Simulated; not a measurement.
# Tl3Sm3Mg3, r2SCAN: a self-consistent calculation at fixed positions

Program: an electronic-structure code (development build), plane waves with its own PAW datasets. The cell is strained, with displaced atoms. It was generated, and needn't be a real material.

## Input

Lengths are in Å, energies in eV and positions fractional. Keys for the starting density, mixing and convergence are left out.

```yaml
crystal:
  lattice:
    - [3.584276, 6.529041, -0.048694]
    - [-3.699571, 6.595606, -0.055345]
    - [0.004076, -0.036811, 4.601506]
  atoms:
    - { symbol: Tl, position: [0.341625, 0.309203, 0.499247] }
    - { symbol: Tl, position: [0.665288, 0.671816, 0.493031] }
    - { symbol: Tl, position: [0.001259, 0.99596, 0.992215] }
    - { symbol: Sm, position: [0.542563, 0.47476, 0.035105] }
    - { symbol: Sm, position: [0.42423, 0.015151, 0.043785] }
    - { symbol: Sm, position: [0.985785, 0.590249, 0.97229] }
    - { symbol: Mg, position: [0.202917, 0.802081, 0.485325] }
    - { symbol: Mg, position: [0.772257, 0.009201, 0.500433] }
    - { symbol: Mg, position: [0.971847, 0.241157, 0.50376] }
kpoints:
  mp_grid: { grid: [3, 3, 4], shift: [0.5, 0.0, 0.5] }
magnetization:
  spin_polarized: false
scf:
  occupations: { method: fermi_dirac }
  lower_state_search: standard
hamiltonian:
  pseudopotentials: { kind: paw }
  xc: r2scan
basis:
  ecutwfc: 500
```

## Result

- Free energy: -64916.6929 eV per cell, -7212.9659 eV per atom (its zero depends on the PAW datasets)
- Energy extrapolated to zero smearing: -64916.4089 eV per cell
- Valence electrons: 117
- k-points at the start of the run: 18
- Spin: not polarised

Electrons near each atom are the smooth valence density's integral over a sphere (radii in Å: Tl 1.40, Sm 1.40, Mg 1.40). The spheres may overlap, only waves up to 11 Å⁻¹ are summed, and the values aren't ionic charges.

| Atom | Electrons |
|---|---|
| Tl 1 | 11.57 |
| Tl 2 | 11.61 |
| Tl 3 | 11.61 |
| Sm 4 | 13.70 |
| Sm 5 | 13.74 |
| Sm 6 | 13.70 |
| Mg 7 | 9.10 |
| Mg 8 | 9.08 |
| Mg 9 | 9.02 |

Long-wave Fourier components of the smooth valence density, as its integral over the cell times exp(-iG·r), in electrons:

| h k l | d, Å | Re | Im |
|---|---|---|---|
| 1 1 0 | 6.561 | 0.46 | -0.77 |
| 0 1 0 | 6.417 | 2.89 | 2.62 |
| 1 0 0 | 6.320 | 0.52 | 0.64 |
| 0 0 1 | 4.601 | -0.19 | -4.35 |
| 1 1 -1 | 3.796 | 0.97 | 1.86 |
| 1 2 0 | 3.780 | 7.64 | 2.12 |
| 0 1 -1 | 3.756 | -3.26 | 6.19 |
| 1 1 1 | 3.739 | -3.70 | -0.70 |
| 1 0 -1 | 3.731 | -0.66 | -10.1 |
| 0 1 1 | 3.723 | -4.18 | 2.78 |
| 2 1 0 | 3.720 | 11.0 | 3.93 |
| 1 0 1 | 3.709 | -3.31 | 4.22 |
| 1 -1 0 | 3.642 | 11.1 | -6.82 |
| 2 2 0 | 3.280 | 16.9 | -4.32 |

This state isn't known to be the ground state.
